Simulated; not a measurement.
# PtF6Co, PBEsol +U with spin-orbit coupling: a self-consistent calculation at fixed positions

Program: an electronic-structure code (development build), plane waves with its own PAW datasets. The cell is a known structure type with other elements put in, then strained and with its atoms displaced. It was generated, and needn't be a real material.

## Input

Lengths are in Å, energies in eV and positions fractional. Keys for the starting density, mixing and convergence are left out.

```yaml
crystal:
  lattice:
    - [2.33353, 4.021147, 0.015701]
    - [-2.53005, 4.134609, 0.052247]
    - [0.0317, -2.682297, 4.831212]
  atoms:
    - { symbol: Pt, position: [0.953311, 0.98838, 0.038811] }
    - { symbol: F, position: [0.229278, 0.662835, 0.735241] }
    - { symbol: F, position: [0.803117, 0.284441, 0.766043] }
    - { symbol: F, position: [0.645877, 0.865233, 0.725925] }
    - { symbol: F, position: [0.806555, 0.329826, 0.253552] }
    - { symbol: F, position: [0.132385, 0.75269, 0.271929] }
    - { symbol: F, position: [0.309789, 0.113018, 0.249972] }
    - { symbol: Co, position: [0.530025, 0.493964, 0.490413], spin: 3, spin_axis: [0.00574, -0.4854, 0.87427] }
kpoints:
  mp_grid: { grid: [5, 5, 4], shift: [0.5, 0.5, 0.0] }
magnetization:
  noncollinear: true
  spin_orbit: true
scf:
  occupations: { method: gaussian, width: 0.107 }
hamiltonian:
  pseudopotentials: { kind: paw_fr }
  xc: pbesol
  hubbard:
    projectors: all-electron-ortho-atomic
    sites: [{ species: Co, l: d, u_eff: 4.95 }]
basis:
  ecutwfc: 420
```

## Result

- Free energy: -22302.1066 eV per cell, -2787.7633 eV per atom (its zero depends on the PAW datasets)
- Energy extrapolated to zero smearing: -22302.1066 eV per cell
- Valence electrons: 77
- k-points at the start of the run: 100
- Spin: spinor wavefunctions
- Total spin moment of the cell: about (1.9, -1.4, 1.9) μB

Electrons near each atom are the smooth valence density's integral over a sphere (radii in Å: Pt 1.40, F 0.96, Co 1.39). The spheres may overlap, only waves up to 11 Å⁻¹ are summed, and the values aren't ionic charges. The spin moments are the program's own, under a smooth weight round each atom that overlaps its neighbours', so an atom can show some of a neighbour's spin and they needn't add up to the total.

| Atom | Electrons | Spin moment (x, y, z), μB |
|---|---|---|
| Pt 1 | 19.07 | 0.03, -0.04, 0.04 |
| F 2 | 6.70 | 0.07, -0.05, 0.07 |
| F 3 | 6.72 | 0.13, -0.09, 0.13 |
| F 4 | 6.83 | 0.10, -0.08, 0.10 |
| F 5 | 7.11 | 0.11, -0.09, 0.12 |
| F 6 | 6.90 | 0.10, -0.08, 0.11 |
| F 7 | 6.82 | 0.04, -0.03, 0.04 |
| Co 8 | 17.09 | 1.64, -1.18, 1.65 |

Eigenvalues of the Hubbard occupation matrices (spin and orbital together):

- Co 8 3d: 0.05 0.09 0.12 0.98 0.98 0.99 0.99 1.00 1.00 1.00

Long-wave Fourier components of the smooth valence density, as the integral over the cell of the density times exp(-iG·r), in electrons:

| h k l | d, Å | Re | Im |
|---|---|---|---|
| 0 0 1 | 4.853 | -2.74 | -4.13 |
| 0 1 0 | 4.114 | 0.52 | 1.07 |
| 1 0 0 | 3.933 | 1.73 | 6.29 |
| 1 1 -1 | 3.908 | 1.72 | 8.05 |
| 0 1 -1 | 3.647 | 31.4 | 3.37 |
| 1 1 0 | 3.579 | 31.2 | 0.08 |
| 1 0 -1 | 3.571 | 31.8 | 8.38 |
| 0 1 1 | 2.796 | 15.3 | -4.62 |
| 1 0 1 | 2.713 | 13.9 | -4.33 |
| 1 1 -2 | 2.694 | 11.1 | 3.30 |
| 1 -1 0 | 2.429 | 4.35 | -1.92 |
| 0 0 2 | 2.426 | -9.39 | -2.63 |
| 1 2 -1 | 2.420 | 9.81 | 1.75 |
| 1 1 1 | 2.386 | -5.79 | 1.67 |

This state isn't known to be the ground state.
